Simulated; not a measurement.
# C8Sc6Ir2, PBE: a self-consistent calculation at fixed positions

Program: an electronic-structure code (development build), plane waves with its own PAW datasets. The cell is a known structure type with other elements put in, then strained and with its atoms displaced. It was generated, and needn't be a real material.

## Input

Lengths are in Å, energies in eV and positions fractional. Keys for the starting density, mixing and convergence are left out.

```yaml
crystal:
  lattice:
    - [5.445703, -0.10387, -0.091175]
    - [2.836501, -5.990802, -0.140074]
    - [1.595958, -0.111747, -5.204585]
  atoms:
    - { symbol: C, position: [0.288039, 0.281572, 0.908921] }
    - { symbol: C, position: [0.456488, 0.232966, 0.098718] }
    - { symbol: C, position: [0.724735, 0.730675, 0.061823] }
    - { symbol: C, position: [0.587814, 0.722013, 0.921018] }
    - { symbol: Sc, position: [0.300012, 0.383847, 0.510985] }
    - { symbol: Sc, position: [0.67785, 0.630755, 0.51162] }
    - { symbol: Sc, position: [0.769326, 0.991295, 0.741687] }
    - { symbol: Sc, position: [0.254297, 0.979712, 0.271335] }
    - { symbol: C, position: [0.013165, 0.780796, 0.422319] }
    - { symbol: C, position: [0.192188, 0.775252, 0.599634] }
    - { symbol: C, position: [0.921817, 0.274245, 0.600892] }
    - { symbol: C, position: [0.756619, 0.254377, 0.425119] }
    - { symbol: Ir, position: [0.284102, 0.986702, 0.742352] }
    - { symbol: Ir, position: [0.75063, 0.022142, 0.264689] }
    - { symbol: Sc, position: [0.158741, 0.619822, 0.004695] }
    - { symbol: Sc, position: [0.810921, 0.359331, 0.99414] }
kpoints:
  mp_grid: { grid: [4, 3, 4], shift: [0.0, 0.0, 0.5] }
magnetization:
  spin_polarized: false
scf:
  occupations: { method: fermi_dirac }
  lower_state_search: "off"
hamiltonian:
  pseudopotentials: { kind: paw }
  xc: pbe
basis:
  ecutwfc: 420
```

## Result

- Free energy: -38694.8833 eV per cell, -2418.4302 eV per atom (its zero depends on the PAW datasets)
- Energy extrapolated to zero smearing: -38694.8046 eV per cell
- Valence electrons: 132
- k-points at the start of the run: 24
- Spin: not polarised

Electrons near each atom are the smooth valence density's integral over a sphere (radii in Å: C 1.06, Sc 1.40, Ir 1.40). The spheres may overlap, only waves up to 11 Å⁻¹ are summed, and the values aren't ionic charges.

| Atom | Electrons |
|---|---|
| C 1 | 4.12 |
| C 2 | 4.25 |
| C 3 | 4.60 |
| C 4 | 4.60 |
| Sc 5 | 10.16 |
| Sc 6 | 10.19 |
| Sc 7 | 10.64 |
| Sc 8 | 10.37 |
| C 9 | 4.33 |
| C 10 | 4.31 |
| C 11 | 4.06 |
| C 12 | 4.28 |
| Ir 13 | 16.55 |
| Ir 14 | 17.05 |
| Sc 15 | 10.21 |
| Sc 16 | 10.30 |

Long-wave Fourier components of the smooth valence density, as its integral over the cell times exp(-iG·r), in electrons:

| h k l | d, Å | Re | Im |
|---|---|---|---|
| 0 1 0 | 5.934 | 20.9 | 0.60 |
| 0 0 1 | 5.175 | -3.40 | 2.58 |
| 1 1 0 | 4.794 | 0.68 | 1.79 |
| 1 0 0 | 4.700 | -0.31 | 2.92 |
| 1 1 1 | 4.195 | 12.0 | -3.13 |
| 1 0 1 | 4.062 | 14.1 | -0.06 |
| 0 1 1 | 3.961 | -6.44 | -2.16 |
| 0 1 -1 | 3.842 | -1.93 | 0.57 |
| 1 2 0 | 3.185 | 6.52 | -2.19 |
| 1 -1 0 | 3.103 | -3.80 | -1.04 |
| 1 0 -1 | 3.092 | -7.69 | 1.63 |
| 1 1 -1 | 3.088 | -13.0 | 3.51 |
| 1 2 1 | 3.017 | -9.80 | -6.65 |
| 0 2 0 | 2.967 | 13.2 | 2.70 |

This state isn't known to be the ground state.
